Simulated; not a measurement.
# F12Sb2Ba, r2SCAN: a self-consistent calculation at fixed positions

Program: an electronic-structure code (development build), plane waves with its own PAW datasets. The cell is a known structure type with other elements put in, at an estimated volume, with no exact symmetry. It was generated, and needn't be a real material.

## Input

Lengths are in Å, energies in eV and positions fractional. Keys for the starting density, mixing and convergence are left out.

```yaml
crystal:
  lattice:
    - [4.8661547, 0.02633981, 0.039532]
    - [-2.2307913, 4.49537213, -0.01755144]
    - [-1.48291967, -3.19493758, 7.663818]
  atoms:
    - { symbol: F, position: [0.303023, 0.865298, 0.515812] }
    - { symbol: Sb, position: [0.896546, 0.602749, 0.396321] }
    - { symbol: Sb, position: [0.563095, 0.256691, 0.890863] }
    - { symbol: F, position: [0.180871, 0.013765, 0.769532] }
    - { symbol: F, position: [0.795686, 0.855627, 0.515008] }
    - { symbol: F, position: [0.485385, 0.499234, 0.023422] }
    - { symbol: F, position: [0.63036, 0.476161, 0.767376] }
    - { symbol: F, position: [0.667997, 0.023983, 0.768473] }
    - { symbol: F, position: [0.004981, 0.390071, 0.274168] }
    - { symbol: F, position: [0.507019, 0.370711, 0.272795] }
    - { symbol: F, position: [0.526012, 0.05645, 0.021775] }
    - { symbol: F, position: [0.948012, 0.832389, 0.273313] }
    - { symbol: F, position: [0.974424, 0.515951, 0.024819] }
    - { symbol: Ba, position: [0.000305, 0.995408, 0.999547] }
    - { symbol: F, position: [0.853674, 0.401926, 0.516112] }
kpoints:
  mp_grid: { grid: [5, 4, 3], shift: [0.0, 0.0, 0.5] }
magnetization:
  spin_polarized: false
scf:
  occupations: { method: fermi_dirac, width: 0.0258 }
  lower_state_search: "off"
hamiltonian:
  pseudopotentials: { kind: paw }
  xc: r2scan
basis:
  ecutwfc: 500
```

## Result

- Free energy: -28667.7666 eV per cell, -1911.1844 eV per atom (its zero depends on the PAW datasets)
- Energy extrapolated to zero smearing: -28667.7666 eV per cell
- Valence electrons: 124
- k-points at the start of the run: 31
- Spin: not polarised

Electrons near each atom are the smooth valence density's integral over a sphere (radii in Å: F 0.96, Sb 1.40, Ba 1.40). The spheres may overlap, only waves up to 11 Å⁻¹ are summed, and the values aren't ionic charges.

| Atom | Electrons |
|---|---|
| F 1 | 6.96 |
| Sb 2 | 18.84 |
| Sb 3 | 18.65 |
| F 4 | 7.07 |
| F 5 | 6.97 |
| F 6 | 7.05 |
| F 7 | 7.00 |
| F 8 | 7.03 |
| F 9 | 7.10 |
| F 10 | 7.03 |
| F 11 | 7.06 |
| F 12 | 6.98 |
| F 13 | 6.95 |
| Ba 14 | 7.69 |
| F 15 | 7.09 |

Long-wave Fourier components of the smooth valence density, as the integral over the cell of the density times exp(-iG·r), in electrons:

| h k l | d, Å | Re | Im |
|---|---|---|---|
| 0 0 1 | 7.676 | 6.74 | -0.66 |
| 0 1 -1 | 4.442 | -4.92 | -39.8 |
| 1 0 -1 | 4.270 | -18.8 | 15.5 |
| 1 -1 0 | 4.186 | -6.05 | -35.1 |
| 0 1 0 | 4.163 | -6.91 | -5.12 |
| 1 0 0 | 4.124 | 2.71 | 23.4 |
| 0 0 2 | 3.838 | 10.1 | 20.7 |
| 1 -1 1 | 3.754 | 5.03 | -1.67 |
| 1 -1 -1 | 3.601 | 3.16 | 1.49 |
| 0 1 -2 | 3.590 | -6.95 | 15.5 |
| 1 0 -2 | 3.433 | 10.6 | 2.08 |
| 1 0 1 | 3.216 | -19.7 | -23.2 |
| 0 1 1 | 3.183 | 10.2 | -1.66 |
| 1 -1 2 | 2.901 | 3.49 | 0.27 |

This state isn't known to be the ground state.
